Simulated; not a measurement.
# Sr3V2O8, PBE: a self-consistent calculation at fixed positions

Program: an electronic-structure code (development build), plane waves with its own PAW datasets. The cell matches entry 9017488 of the Crystallography Open Database, at 1.000 times its volume per atom.

## Input

Lengths are in Å, energies in eV and positions fractional. Keys for the starting density, mixing and convergence are left out.

```yaml
crystal:
  lattice:
    - [2.8107, 1.62276, 6.6999]
    - [-2.8107, 1.62276, 6.6999]
    - [0.0, -3.24552, 6.6999]
  atoms:
    - { symbol: Sr, position: [0.0, 0.0, 0.0] }
    - { symbol: Sr, position: [0.7975, 0.7975, 0.7975] }
    - { symbol: Sr, position: [0.2025, 0.2025, 0.2025] }
    - { symbol: V, position: [0.5945, 0.5945, 0.5945] }
    - { symbol: V, position: [0.4055, 0.4055, 0.4055] }
    - { symbol: O, position: [0.6749, 0.6749, 0.6749] }
    - { symbol: O, position: [0.3251, 0.3251, 0.3251] }
    - { symbol: O, position: [0.7274, 0.2451, 0.7274] }
    - { symbol: O, position: [0.7274, 0.7274, 0.2451] }
    - { symbol: O, position: [0.2451, 0.7274, 0.7274] }
    - { symbol: O, position: [0.2726, 0.7549, 0.2726] }
    - { symbol: O, position: [0.7549, 0.2726, 0.2726] }
    - { symbol: O, position: [0.2726, 0.2726, 0.7549] }
kpoints:
  mp_grid: { grid: [4, 4, 4], shift: [0.5, 0.5, 0.5] }
magnetization:
  spin_polarized: false
scf:
  occupations: { method: gaussian, width: 0.0383 }
  lower_state_search: "off"
hamiltonian:
  pseudopotentials: { kind: paw }
  xc: pbe
basis:
  ecutwfc: 420
```

## Result

- Free energy: -21013.7442 eV per cell, -1616.4419 eV per atom (its zero depends on the PAW datasets)
- Energy extrapolated to zero smearing: -21013.7442 eV per cell
- Valence electrons: 104
- k-points at the start of the run: 10
- Spin: not polarised

Electrons near each atom are the smooth valence density's integral over a sphere (radii in Å: Sr 1.40, V 1.40, O 0.95). The spheres may overlap, only waves up to 11 Å⁻¹ are summed, and the values aren't ionic charges.

| Atom | Electrons |
|---|---|
| Sr 1 | 8.00 |
| Sr 2 | 8.02 |
| Sr 3 | 8.02 |
| V 4 | 15.86 |
| V 5 | 15.86 |
| O 6 | 5.80 |
| O 7 | 5.80 |
| O 8 | 5.78 |
| O 9 | 5.78 |
| O 10 | 5.78 |
| O 11 | 5.78 |
| O 12 | 5.78 |
| O 13 | 5.78 |

Long-wave Fourier components of the smooth valence density, as its integral over the cell times exp(-iG·r), in electrons:

| h k l | d, Å | Re | Im |
|---|---|---|---|
| 1 1 1 | 6.700 | 0.92 | 0.00 |
| 0 0 1 | 4.731 | -14.0 | 0.00 |
| 0 1 0 | 4.731 | -14.0 | 0.00 |
| 1 0 0 | 4.731 | -14.0 | 0.00 |
| 1 0 1 | 4.381 | 7.84 | 0.00 |
| 1 1 0 | 4.381 | 7.84 | 0.00 |
| 0 1 1 | 4.381 | 7.84 | 0.00 |
| 1 1 2 | 3.497 | -15.0 | 0.00 |
| 1 2 1 | 3.497 | -15.0 | 0.00 |
| 2 1 1 | 3.497 | -15.0 | 0.00 |
| 2 2 2 | 3.350 | -22.8 | 0.00 |
| 1 2 2 | 3.100 | 20.9 | 0.00 |
| 2 1 2 | 3.100 | 20.9 | 0.00 |
| 2 2 1 | 3.100 | 20.9 | 0.00 |

This state isn't known to be the ground state.
